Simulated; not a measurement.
# COH2, RPBE: a self-consistent calculation at fixed positions

Program: an electronic-structure code (development build), plane waves with its own PAW datasets. The system is an isolated atom, molecule or cluster in a periodic box.

## Input

Lengths are in Å, energies in eV and positions fractional. Keys for the starting density, mixing and convergence are left out.

```yaml
crystal:
  lattice:
    - [8.838755, 0.0, 0.0]
    - [0.0, 9.689475, 0.0]
    - [0.0, 0.0, 9.604114]
  atoms:
    - { symbol: C, position: [0.497757223, 0.470281816, 0.494534222] }
    - { symbol: O, position: [0.443233672, 0.595681487, 0.461630348] }
    - { symbol: H, position: [0.556766328, 0.404318513, 0.407912068] }
    - { symbol: H, position: [0.471292301, 0.427371049, 0.592087932] }
kpoints:
  mp_grid: { grid: [1, 1, 1], shift: [0.0, 0.0, 0.0] }
magnetization:
  spin_polarized: false
scf:
  occupations: { method: cold, width: 0.0147 }
  lower_state_search: "off"
hamiltonian:
  pseudopotentials: { kind: paw }
  xc: rpbe
basis:
  ecutwfc: 420
```

## Result

- Free energy: -851.8913 eV per cell, -212.9728 eV per atom (its zero depends on the PAW datasets)
- Energy extrapolated to zero smearing: -851.8913 eV per cell
- Valence electrons: 12
- k-points at the start of the run: 1
- Spin: not polarised

Electrons near each atom are the smooth valence density's integral over a sphere (radii in Å: C 1.06, O 0.95, H 0.66). The spheres may overlap, only waves up to 11 Å⁻¹ are summed, and the values aren't ionic charges.

| Atom | Electrons |
|---|---|
| C 1 | 4.47 |
| O 2 | 5.67 |
| H 3 | 0.79 |
| H 4 | 0.93 |

Long-wave Fourier components of the smooth valence density, as its integral over the cell times exp(-iG·r), in electrons:

| h k l | d, Å | Re | Im |
|---|---|---|---|
| 0 1 0 | 9.690 | -10.1 | 1.90 |
| 0 0 1 | 9.604 | -11.0 | -1.59 |
| 1 0 0 | 8.839 | -10.9 | -2.01 |
| 0 1 1 | 6.821 | 9.98 | -0.62 |
| 0 1 -1 | 6.821 | 8.55 | -3.11 |
| 1 1 0 | 6.530 | 10.5 | -0.04 |
| 1 -1 0 | 6.530 | 7.96 | 3.27 |
| 1 0 1 | 6.504 | 9.80 | 3.31 |
| 1 0 -1 | 6.504 | 10.3 | 0.49 |
| 1 1 1 | 5.400 | -10.1 | -1.37 |
| 1 1 -1 | 5.400 | -9.18 | 1.58 |
| 1 -1 1 | 5.400 | -6.47 | -3.88 |
| 1 -1 -1 | 5.400 | -8.15 | -2.42 |
| 0 2 0 | 4.845 | 5.55 | -2.62 |

This state isn't known to be the ground state.
